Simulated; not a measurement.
# TiRb2Cl6, PBE: a self-consistent calculation at fixed positions

Program: an electronic-structure code (development build), plane waves with its own PAW datasets. The cell is strained, with displaced atoms. It was generated, and needn't be a real material.

## Input

Lengths are in Å, energies in eV and positions fractional. Keys for the starting density, mixing and convergence are left out.

```yaml
crystal:
  lattice:
    - [0.077246, 4.823988, 4.797779]
    - [4.876651, 0.00621, 4.868815]
    - [4.870862, 4.889234, 0.012]
  atoms:
    - { symbol: Ti, position: [0.003136, 0.996601, 0.997555] }
    - { symbol: Rb, position: [0.241994, 0.257813, 0.231979] }
    - { symbol: Rb, position: [0.757594, 0.741947, 0.74069] }
    - { symbol: Cl, position: [0.750539, 0.224175, 0.24739] }
    - { symbol: Cl, position: [0.238425, 0.760549, 0.234158] }
    - { symbol: Cl, position: [0.244606, 0.75388, 0.76819] }
    - { symbol: Cl, position: [0.758436, 0.238564, 0.760247] }
    - { symbol: Cl, position: [0.242935, 0.24371, 0.76428] }
    - { symbol: Cl, position: [0.768505, 0.760722, 0.241397] }
kpoints:
  mp_grid: { grid: [3, 3, 3], shift: [0.0, 0.0, 0.0] }
magnetization:
  spin_polarized: false
scf:
  occupations: { method: fermi_dirac }
  lower_state_search: "off"
hamiltonian:
  pseudopotentials: { kind: paw }
  xc: pbe
basis:
  ecutwfc: 420
```

## Result

- Free energy: -15527.3157 eV per cell, -1725.2573 eV per atom (its zero depends on the PAW datasets)
- Energy extrapolated to zero smearing: -15527.3157 eV per cell
- Valence electrons: 72
- k-points at the start of the run: 14
- Spin: not polarised

Electrons near each atom are the smooth valence density's integral over a sphere (radii in Å: Ti 1.40, Rb 1.40, Cl 1.28). The spheres may overlap, only waves up to 11 Å⁻¹ are summed, and the values aren't ionic charges.

| Atom | Electrons |
|---|---|
| Ti 1 | 11.27 |
| Rb 2 | 7.46 |
| Rb 3 | 7.46 |
| Cl 4 | 6.26 |
| Cl 5 | 6.27 |
| Cl 6 | 6.27 |
| Cl 7 | 6.25 |
| Cl 8 | 6.25 |
| Cl 9 | 6.28 |

Long-wave Fourier components of the smooth valence density, as its integral over the cell times exp(-iG·r), in electrons:

| h k l | d, Å | Re | Im |
|---|---|---|---|
| 1 1 1 | 5.624 | 12.8 | 0.15 |
| 0 1 0 | 5.614 | 11.8 | 0.25 |
| 0 0 1 | 5.605 | 12.9 | 0.14 |
| 1 0 0 | 5.505 | 12.4 | -0.21 |
| 1 0 1 | 4.853 | 7.70 | -2.40 |
| 0 1 1 | 4.834 | 7.71 | -1.10 |
| 1 1 0 | 4.827 | 7.56 | 1.57 |
| 1 1 2 | 3.451 | 9.36 | 0.95 |
| 1 2 1 | 3.446 | 9.56 | 1.28 |
| 0 1 -1 | 3.443 | 9.28 | 0.30 |
| 2 1 1 | 3.401 | 9.25 | 1.77 |
| 1 -1 0 | 3.400 | 9.24 | -0.12 |
| 1 0 -1 | 3.386 | 9.25 | -1.53 |
| 1 0 2 | 2.941 | 5.83 | -0.27 |

This state isn't known to be the ground state.
